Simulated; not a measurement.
# Ca2Cl2F, a composed functional: a self-consistent calculation at fixed positions

Program: an electronic-structure code (development build), plane waves with its own PAW datasets. The cell is a crystal's, with a point defect. It was generated, and needn't be a real material.

## Input

Lengths are in Å, energies in eV and positions fractional. Keys for the starting density, mixing and convergence are left out.

```yaml
crystal:
  lattice:
    - [4.095882, 0.027235, 0.009728]
    - [-2.024355, 3.538036, -0.002388]
    - [-2.018267, 1.176679, 9.255597]
  atoms:
    - { symbol: Ca, position: [0.166918, 0.782931, 0.695469] }
    - { symbol: Ca, position: [0.845605, 0.206285, 0.334132] }
    - { symbol: Cl, position: [0.441273, 0.666104, 0.184138] }
    - { symbol: Cl, position: [0.601394, 0.347591, 0.817101] }
    - { symbol: F, position: [0.955707, 0.902085, 0.07787] }
kpoints:
  mp_grid: { grid: [5, 5, 2], shift: [0.0, 0.5, 0.5] }
magnetization:
  spin_polarized: false
scf:
  occupations: { method: fermi_dirac }
  lower_state_search: "off"
hamiltonian:
  pseudopotentials: { kind: paw }
  xc: { exchange: { rpbe: 0.7, slater: 0.3 }, correlation: pbesol }
basis:
  ecutwfc: 420
```

## Result

- Free energy: -6553.4222 eV per cell, -1310.6844 eV per atom (its zero depends on the PAW datasets)
- Energy extrapolated to zero smearing: -6553.3699 eV per cell
- Valence electrons: 41
- k-points at the start of the run: 25
- Spin: not polarised

Electrons near each atom are the smooth valence density's integral over a sphere (radii in Å: Ca 1.40, Cl 1.28, F 0.96). The spheres may overlap, only waves up to 11 Å⁻¹ are summed, and the values aren't ionic charges.

| Atom | Electrons |
|---|---|
| Ca 1 | 8.51 |
| Ca 2 | 8.41 |
| Cl 3 | 6.20 |
| Cl 4 | 6.28 |
| F 5 | 6.59 |

Long-wave Fourier components of the smooth valence density, as its integral over the cell times exp(-iG·r), in electrons:

| h k l | d, Å | Re | Im |
|---|---|---|---|
| 0 0 1 | 9.260 | 3.83 | -2.64 |
| 0 0 2 | 4.630 | -12.7 | -3.63 |
| 1 0 0 | 3.542 | 4.94 | 2.40 |
| 0 1 0 | 3.522 | 3.18 | 3.66 |
| 1 -1 -1 | 3.498 | -6.21 | 1.42 |
| 1 0 -1 | 3.452 | -7.15 | 3.34 |
| 0 1 1 | 3.442 | -1.57 | 1.20 |
| 1 -1 0 | 3.422 | -2.40 | -1.39 |
| 1 0 1 | 3.180 | 5.95 | -1.23 |
| 0 1 -1 | 3.160 | 4.14 | 6.45 |
| 1 -1 -2 | 3.141 | 10.4 | 5.18 |
| 0 0 3 | 3.087 | 4.41 | -8.46 |
| 1 0 -2 | 2.996 | 11.8 | 4.96 |
| 0 1 2 | 2.994 | 18.5 | -3.34 |

This state isn't known to be the ground state.
